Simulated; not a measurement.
# Rh3PrB2, PBE: a self-consistent calculation at fixed positions

Program: an electronic-structure code (development build), plane waves with its own PAW datasets. The cell is strained, with displaced atoms. It was generated, and needn't be a real material.

## Input

Lengths are in Å, energies in eV and positions fractional. Keys for the starting density, mixing and convergence are left out.

```yaml
crystal:
  lattice:
    - [2.526512, 4.679858, -0.020231]
    - [-2.736577, 4.801139, 0.038547]
    - [-0.03342, 0.006013, 3.077345]
  atoms:
    - { symbol: Rh, position: [0.487301, 0.499801, 0.512123] }
    - { symbol: Rh, position: [0.469593, 0.000326, 0.446319] }
    - { symbol: Rh, position: [0.019493, 0.485355, 0.503611] }
    - { symbol: Pr, position: [0.005047, 0.987842, 0.970951] }
    - { symbol: B, position: [0.3372, 0.339708, 0.983217] }
    - { symbol: B, position: [0.670942, 0.649719, 0.011731] }
kpoints:
  mp_grid: { grid: [4, 4, 6], shift: [0.5, 0.5, 0.5] }
magnetization:
  spin_polarized: false
scf:
  occupations: { method: fermi_dirac }
  lower_state_search: "off"
hamiltonian:
  pseudopotentials: { kind: paw }
  xc: pbe
basis:
  ecutwfc: 420
```

## Result

- Free energy: -26457.9555 eV per cell, -4409.6592 eV per atom (its zero depends on the PAW datasets)
- Energy extrapolated to zero smearing: -26457.7524 eV per cell
- Valence electrons: 70
- k-points at the start of the run: 48
- Spin: not polarised

Electrons near each atom are the smooth valence density's integral over a sphere (radii in Å: Rh 1.40, Pr 1.40, B 1.15). The spheres may overlap, only waves up to 11 Å⁻¹ are summed, and the values aren't ionic charges.

| Atom | Electrons |
|---|---|
| Rh 1 | 16.81 |
| Rh 2 | 16.70 |
| Rh 3 | 16.87 |
| Pr 4 | 10.62 |
| B 5 | 3.28 |
| B 6 | 3.01 |

Long-wave Fourier components of the smooth valence density, as the integral over the cell of the density times exp(-iG·r), in electrons:

| h k l | d, Å | Re | Im |
|---|---|---|---|
| 1 1 0 | 4.737 | -6.68 | -0.68 |
| 0 1 0 | 4.688 | -7.39 | -0.72 |
| 1 0 0 | 4.512 | -6.92 | -5.62 |
| 0 0 1 | 3.077 | -23.6 | -1.44 |
| 1 2 0 | 2.763 | -2.68 | -1.41 |
| 2 1 0 | 2.655 | -3.37 | 3.46 |
| 1 -1 0 | 2.629 | -2.62 | 0.33 |
| 0 1 1 | 2.598 | 13.0 | -2.11 |
| 1 1 1 | 2.584 | 11.1 | 5.13 |
| 1 1 -1 | 2.576 | 12.8 | -3.51 |
| 1 0 -1 | 2.563 | 12.0 | 0.12 |
| 0 1 -1 | 2.548 | 12.5 | 4.37 |
| 1 0 1 | 2.522 | 11.2 | 6.55 |
| 2 2 0 | 2.368 | 27.0 | 4.22 |

This state isn't known to be the ground state. Spin polarisation was switched off, and a magnetic state may lie much lower.
